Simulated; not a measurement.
# K2In2Te4, r2SCAN: a self-consistent calculation at fixed positions

Program: an electronic-structure code (development build), plane waves with its own PAW datasets. The cell is strained, with displaced atoms. It was generated, and needn't be a real material.

## Input

Lengths are in Å, energies in eV and positions fractional. Keys for the starting density, mixing and convergence are left out.

```yaml
crystal:
  lattice:
    - [-4.245078, 4.241006, 3.620798]
    - [4.233749, -4.231264, 3.596023]
    - [4.300827, 4.287013, -3.609343]
  atoms:
    - { symbol: K, position: [0.242911, 0.218639, 0.009208] }
    - { symbol: K, position: [0.738129, 0.80195, 0.014219] }
    - { symbol: In, position: [0.781241, 0.301258, 0.547551] }
    - { symbol: In, position: [0.206098, 0.738889, 0.494053] }
    - { symbol: Te, position: [0.166796, 0.271702, 0.484211] }
    - { symbol: Te, position: [0.316256, 0.861228, 0.168261] }
    - { symbol: Te, position: [0.838705, 0.694051, 0.50227] }
    - { symbol: Te, position: [0.662258, 0.149698, 0.8253] }
kpoints:
  mp_grid: { grid: [3, 3, 3], shift: [0.0, 0.0, 0.5] }
magnetization:
  spin_polarized: false
scf:
  occupations: { method: fermi_dirac }
  lower_state_search: "off"
hamiltonian:
  pseudopotentials: { kind: paw }
  xc: r2scan
basis:
  ecutwfc: 500
```

## Result

- Free energy: -42293.4030 eV per cell, -5286.6754 eV per atom (its zero depends on the PAW datasets)
- Energy extrapolated to zero smearing: -42293.4029 eV per cell
- Valence electrons: 108
- k-points at the start of the run: 14
- Spin: not polarised

Electrons near each atom are the smooth valence density's integral over a sphere (radii in Å: K 1.40, In 1.40, Te 1.40). The spheres may overlap, only waves up to 11 Å⁻¹ are summed, and the values aren't ionic charges.

| Atom | Electrons |
|---|---|
| K 1 | 7.85 |
| K 2 | 7.85 |
| In 3 | 11.48 |
| In 4 | 11.54 |
| Te 5 | 14.12 |
| Te 6 | 14.18 |
| Te 7 | 14.30 |
| Te 8 | 14.24 |

Long-wave Fourier components of the smooth valence density, as the integral over the cell of the density times exp(-iG·r), in electrons:

| h k l | d, Å | Re | Im |
|---|---|---|---|
| 0 0 1 | 6.072 | -21.1 | 0.78 |
| 1 -1 0 | 5.993 | -15.1 | -6.96 |
| 1 0 -1 | 5.519 | 0.71 | 1.17 |
| 1 0 0 | 5.516 | 6.11 | -0.97 |
| 0 1 0 | 5.502 | 9.76 | -1.03 |
| 0 1 -1 | 5.501 | 1.30 | 1.22 |
| 1 -1 -1 | 4.267 | 5.08 | 10.2 |
| 1 -1 1 | 4.264 | 0.17 | 0.77 |
| 1 1 -1 | 3.608 | 15.1 | -0.22 |
| 1 0 -2 | 3.389 | 27.2 | -0.88 |
| 1 0 1 | 3.388 | -38.9 | -1.58 |
| 0 1 1 | 3.385 | 33.1 | -1.64 |
| 0 1 -2 | 3.385 | -23.2 | 1.96 |
| 2 -1 -1 | 3.365 | -35.3 | 1.27 |

This state isn't known to be the ground state.
